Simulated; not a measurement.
# Pd4As4S4, a composed functional: a self-consistent calculation at fixed positions

Program: an electronic-structure code (development build), plane waves with its own PAW datasets. The cell is a known structure type with other elements put in, at an estimated volume. It was generated, and needn't be a real material.

## Input

Lengths are in Å, energies in eV and positions fractional. Keys for the starting density, mixing and convergence are left out.

```yaml
crystal:
  lattice:
    - [6.00990004, 0.0, 0.0]
    - [0.0, 6.00990004, 0.0]
    - [0.0, 0.0, 6.00990004]
  atoms:
    - { symbol: Pd, position: [0.9939, 0.9939, 0.9939] }
    - { symbol: Pd, position: [0.5061, 0.0061, 0.4939] }
    - { symbol: Pd, position: [0.4939, 0.5061, 0.0061] }
    - { symbol: Pd, position: [0.0061, 0.4939, 0.5061] }
    - { symbol: As, position: [0.61403, 0.61403, 0.61403] }
    - { symbol: As, position: [0.88597, 0.38597, 0.11403] }
    - { symbol: As, position: [0.11403, 0.88597, 0.38597] }
    - { symbol: As, position: [0.38597, 0.11403, 0.88597] }
    - { symbol: S, position: [0.3838, 0.3838, 0.3838] }
    - { symbol: S, position: [0.1162, 0.6162, 0.8838] }
    - { symbol: S, position: [0.8838, 0.1162, 0.6162] }
    - { symbol: S, position: [0.6162, 0.8838, 0.1162] }
kpoints:
  mp_grid: { grid: [3, 3, 3], shift: [0.5, 0.5, 0.5] }
magnetization:
  spin_polarized: false
scf:
  occupations: { method: fermi_dirac }
  lower_state_search: "off"
hamiltonian:
  pseudopotentials: { kind: paw }
  xc: { exchange: { rpbe: 0.47, slater: 0.53 }, correlation: pbe }
basis:
  ecutwfc: 420
```

## Result

- Free energy: -50222.2201 eV per cell, -4185.1850 eV per atom (its zero depends on the PAW datasets)
- Energy extrapolated to zero smearing: -50222.0935 eV per cell
- Valence electrons: 156
- k-points at the start of the run: 4
- Spin: not polarised

Electrons near each atom are the smooth valence density's integral over a sphere (radii in Å: Pd 1.40, As 1.40, S 1.32). The spheres may overlap, only waves up to 11 Å⁻¹ are summed, and the values aren't ionic charges.

| Atom | Electrons |
|---|---|
| Pd 1 | 17.43 |
| Pd 2 | 17.43 |
| Pd 3 | 17.43 |
| Pd 4 | 17.43 |
| As 5 | 13.97 |
| As 6 | 13.97 |
| As 7 | 13.97 |
| As 8 | 13.97 |
| S 9 | 5.31 |
| S 10 | 5.31 |
| S 11 | 5.31 |
| S 12 | 5.31 |

Long-wave Fourier components of the smooth valence density, as its integral over the cell times exp(-iG·r), in electrons:

| h k l | d, Å | Re | Im |
|---|---|---|---|
| 0 1 1 | 4.250 | 0.00 | -13.8 |
| 0 1 -1 | 4.250 | 0.00 | -13.8 |
| 1 0 1 | 4.250 | 0.00 | -13.8 |
| 1 0 -1 | 4.250 | 0.00 | 13.8 |
| 1 1 0 | 4.250 | 0.00 | -13.8 |
| 1 -1 0 | 4.250 | 0.00 | -13.8 |
| 1 1 1 | 3.470 | 27.4 | -8.56 |
| 1 1 -1 | 3.470 | 27.4 | 8.56 |
| 1 -1 1 | 3.470 | 27.4 | 8.56 |
| 1 -1 -1 | 3.470 | 27.4 | -8.56 |
| 0 0 2 | 3.005 | 52.9 | 0.00 |
| 0 2 0 | 3.005 | 52.9 | 0.00 |
| 2 0 0 | 3.005 | 52.9 | 0.00 |
| 0 1 2 | 2.688 | 0.00 | 24.6 |

This state isn't known to be the ground state.
